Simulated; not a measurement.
# Ca2Al2F10, PBE: a self-consistent calculation at fixed positions

Program: an electronic-structure code (development build), plane waves with its own PAW datasets. The cell matches entry 1000300 of the Crystallography Open Database, at 1.009 times its volume per atom.

## Input

Lengths are in Å, energies in eV and positions fractional. Keys for the starting density, mixing and convergence are left out.

```yaml
crystal:
  lattice:
    - [4.36921, 3.168079, 0.0]
    - [4.36921, -3.168079, 0.0]
    - [3.119903, 0.0, -6.678483]
  atoms:
    - { symbol: Ca, position: [0.5424, 0.4576, 0.75] }
    - { symbol: Ca, position: [0.4576, 0.5424, 0.25] }
    - { symbol: Al, position: [0.0, 0.0, 0.0] }
    - { symbol: Al, position: [0.0, 0.0, 0.5] }
    - { symbol: F, position: [0.9422, 0.0578, 0.75] }
    - { symbol: F, position: [0.0578, 0.9422, 0.25] }
    - { symbol: F, position: [0.7283, 0.2945, 0.0263] }
    - { symbol: F, position: [0.7055, 0.2717, 0.4737] }
    - { symbol: F, position: [0.2717, 0.7055, 0.9737] }
    - { symbol: F, position: [0.2945, 0.7283, 0.5263] }
    - { symbol: F, position: [0.7611, 0.7967, 0.113] }
    - { symbol: F, position: [0.2033, 0.2389, 0.387] }
    - { symbol: F, position: [0.2389, 0.2033, 0.887] }
    - { symbol: F, position: [0.7967, 0.7611, 0.613] }
kpoints:
  mp_grid: { grid: [4, 4, 3], shift: [0.5, 0.5, 0.0] }
magnetization:
  spin_polarized: false
scf:
  occupations: { method: fermi_dirac }
  lower_state_search: "off"
hamiltonian:
  pseudopotentials: { kind: paw }
  xc: pbe
basis:
  ecutwfc: 420
```

## Result

- Free energy: -12816.5340 eV per cell, -915.4667 eV per atom (its zero depends on the PAW datasets)
- Energy extrapolated to zero smearing: -12816.5340 eV per cell
- Valence electrons: 96
- k-points at the start of the run: 16
- Spin: not polarised

Electrons near each atom are the smooth valence density's integral over a sphere (radii in Å: Ca 1.40, Al 1.40, F 0.96). The spheres may overlap, only waves up to 11 Å⁻¹ are summed, and the values aren't ionic charges.

| Atom | Electrons |
|---|---|
| Ca 1 | 8.54 |
| Ca 2 | 8.54 |
| Al 3 | 4.64 |
| Al 4 | 4.64 |
| F 5 | 6.80 |
| F 6 | 6.80 |
| F 7 | 6.79 |
| F 8 | 6.79 |
| F 9 | 6.79 |
| F 10 | 6.79 |
| F 11 | 6.79 |
| F 12 | 6.79 |
| F 13 | 6.79 |
| F 14 | 6.79 |

Long-wave Fourier components of the smooth valence density, as its integral over the cell times exp(-iG·r), in electrons:

| h k l | d, Å | Re | Im |
|---|---|---|---|
| 0 1 0 | 4.947 | -0.46 | 0.00 |
| 1 0 0 | 4.947 | -0.46 | 0.00 |
| 0 1 1 | 4.599 | 4.28 | 0.00 |
| 1 0 1 | 4.599 | -4.28 | 0.00 |
| 1 1 0 | 3.959 | 28.7 | 0.00 |
| 0 1 -1 | 3.551 | -3.10 | 0.00 |
| 1 0 -1 | 3.551 | 3.10 | 0.00 |
| 1 1 2 | 3.343 | 3.02 | 0.00 |
| 0 0 2 | 3.339 | 2.91 | 0.00 |
| 0 1 2 | 3.186 | 20.1 | 0.00 |
| 1 0 2 | 3.186 | 20.1 | 0.00 |
| 1 -1 0 | 3.168 | 20.9 | 0.00 |
| 1 -1 1 | 2.862 | 0.07 | 0.00 |
| 1 -1 -1 | 2.862 | -0.07 | 0.00 |

This state isn't known to be the ground state.
